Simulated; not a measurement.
# F6BaPb, BLYP: a self-consistent calculation at fixed positions

Program: an electronic-structure code (development build), plane waves with its own PAW datasets. The cell is strained, with displaced atoms. It was generated, and needn't be a real material.

## Input

Lengths are in Å, energies in eV and positions fractional. Keys for the starting density, mixing and convergence are left out.

```yaml
crystal:
  lattice:
    - [4.991583, 0.00829, 0.007299]
    - [-0.585386, 4.970748, -0.003543]
    - [-0.587548, -0.674701, 4.912857]
  atoms:
    - { symbol: F, position: [0.263953, 0.271175, 0.904713] }
    - { symbol: F, position: [0.849421, 0.281101, 0.266244] }
    - { symbol: F, position: [0.269613, 0.83229, 0.317561] }
    - { symbol: F, position: [0.730773, 0.793968, 0.164717] }
    - { symbol: F, position: [0.700918, 0.150657, 0.75319] }
    - { symbol: F, position: [0.102684, 0.750977, 0.77518] }
    - { symbol: Ba, position: [0.47991, 0.515701, 0.544529] }
    - { symbol: Pb, position: [0.006175, 0.001149, 0.970721] }
kpoints:
  mp_grid: { grid: [4, 4, 4], shift: [0.0, 0.0, 0.5] }
magnetization:
  spin_polarized: false
scf:
  occupations: { method: gaussian, width: 0.0386 }
  lower_state_search: "off"
hamiltonian:
  pseudopotentials: { kind: paw }
  xc: blyp
basis:
  ecutwfc: 420
```

## Result

- Free energy: -22767.2558 eV per cell, -2845.9070 eV per atom (its zero depends on the PAW datasets)
- Energy extrapolated to zero smearing: -22767.2558 eV per cell
- Valence electrons: 66
- k-points at the start of the run: 32
- Spin: not polarised

Electrons near each atom are the smooth valence density's integral over a sphere (radii in Å: F 0.96, Ba 1.40, Pb 1.40). The spheres may overlap, only waves up to 11 Å⁻¹ are summed, and the values aren't ionic charges.

| Atom | Electrons |
|---|---|
| F 1 | 6.83 |
| F 2 | 6.68 |
| F 3 | 6.71 |
| F 4 | 6.71 |
| F 5 | 6.75 |
| F 6 | 7.02 |
| Ba 7 | 7.38 |
| Pb 8 | 13.47 |

Long-wave Fourier components of the smooth valence density, as the integral over the cell of the density times exp(-iG·r), in electrons:

| h k l | d, Å | Re | Im |
|---|---|---|---|
| 0 1 0 | 4.925 | 10.8 | 0.83 |
| 1 0 0 | 4.915 | 8.95 | 0.02 |
| 0 0 1 | 4.913 | 10.6 | 1.99 |
| 0 1 -1 | 3.743 | 6.16 | -3.63 |
| 1 -1 0 | 3.733 | 4.48 | 0.68 |
| 1 0 -1 | 3.730 | 7.06 | -0.71 |
| 1 1 0 | 3.271 | 16.2 | 3.41 |
| 1 0 1 | 3.265 | 17.2 | 0.53 |
| 0 1 1 | 3.263 | 16.7 | -2.51 |
| 1 1 -1 | 2.979 | 10.7 | 0.80 |
| 1 -1 1 | 2.976 | 17.6 | 2.51 |
| 1 -1 -1 | 2.968 | 8.64 | -1.88 |
| 1 1 1 | 2.523 | -18.2 | 5.44 |
| 0 2 0 | 2.463 | -14.0 | 4.77 |

This state isn't known to be the ground state.
